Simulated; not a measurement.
# Se2Cu3Cl2O6, a composed functional: a self-consistent calculation at fixed positions

Program: an electronic-structure code (development build), plane waves with its own PAW datasets. The cell is a slab in vacuum. It was generated, and needn't be a real material.

## Input

Lengths are in Å, energies in eV and positions fractional. Keys for the starting density, mixing and convergence are left out.

```yaml
crystal:
  lattice:
    - [5.594242, 0.0, 0.0]
    - [1.825762, 5.164289, 0.0]
    - [0.0, 0.0, 22.40131694]
  atoms:
    - { symbol: Se, position: [0.916833, 0.916526, 0.4170888] }
    - { symbol: Se, position: [0.360784, 0.405338, 0.58641799] }
    - { symbol: Cu, position: [0.119947, 0.163959, 0.50430638] }
    - { symbol: Cu, position: [0.497368, 0.545364, 0.44264691] }
    - { symbol: Cu, position: [0.736047, 0.790556, 0.56262737] }
    - { symbol: Cl, position: [0.336924, 0.331302, 0.37944198] }
    - { symbol: Cl, position: [0.916684, 0.006342, 0.62055802] }
    - { symbol: O, position: [0.815363, 0.233473, 0.45428185] }
    - { symbol: O, position: [0.052019, 0.464485, 0.54607676] }
    - { symbol: O, position: [0.437493, 0.105705, 0.5488769] }
    - { symbol: O, position: [0.21702, 0.841885, 0.45566959] }
    - { symbol: O, position: [0.510341, 0.570302, 0.54587146] }
    - { symbol: O, position: [0.745331, 0.773348, 0.45957639] }
kpoints:
  mp_grid: { grid: [4, 4, 1], shift: [0.5, 0.5, 0.0] }
magnetization:
  spin_polarized: false
scf:
  occupations: { method: fermi_dirac, width: 0.0516 }
  lower_state_search: "off"
hamiltonian:
  pseudopotentials: { kind: paw }
  xc: { exchange: rpbe, correlation: pbe }
efield:
  axis: 3
  dipole_correction: true
  amplitude: 0.049
basis:
  ecutwfc: 420
```

## Result

- Free energy: -36416.1348 eV per cell, -2801.2411 eV per atom (its zero depends on the PAW datasets)
- Energy extrapolated to zero smearing: -36416.1126 eV per cell
- Valence electrons: 139
- k-points at the start of the run: 8
- Spin: not polarised

Electrons near each atom are the smooth valence density's integral over a sphere (radii in Å: Se 1.40, Cu 1.40, Cl 1.28, O 0.95). The spheres may overlap, only waves up to 11 Å⁻¹ are summed, and the values aren't ionic charges.

| Atom | Electrons |
|---|---|
| Se 1 | 16.01 |
| Se 2 | 16.13 |
| Cu 3 | 19.09 |
| Cu 4 | 18.73 |
| Cu 5 | 18.60 |
| Cl 6 | 6.20 |
| Cl 7 | 6.21 |
| O 8 | 5.66 |
| O 9 | 5.67 |
| O 10 | 5.72 |
| O 11 | 5.72 |
| O 12 | 5.75 |
| O 13 | 5.70 |

Long-wave Fourier components of the smooth valence density, as its integral over the cell times exp(-iG·r), in electrons:

| h k l | d, Å | Re | Im |
|---|---|---|---|
| 0 0 1 | 22.401 | -126 | 1.74 |
| 0 0 2 | 11.201 | 90.9 | -2.85 |
| 0 0 3 | 7.467 | -46.9 | 2.92 |
| 0 0 4 | 5.600 | 7.24 | -1.98 |
| 1 0 0 | 5.274 | -3.28 | 1.09 |
| 0 1 0 | 5.164 | -1.54 | 3.04 |
| 1 0 1 | 5.134 | 2.27 | -2.52 |
| 1 0 -1 | 5.134 | 3.33 | 0.62 |
| 0 1 1 | 5.032 | 3.02 | -3.97 |
| 0 1 -1 | 5.032 | -0.03 | -2.17 |
| 1 0 2 | 4.772 | -1.48 | 3.94 |
| 1 0 -2 | 4.772 | -0.88 | -3.55 |
| 0 1 2 | 4.690 | -4.43 | 5.04 |
| 0 1 -2 | 4.690 | 2.39 | -0.14 |

This state isn't known to be the ground state.
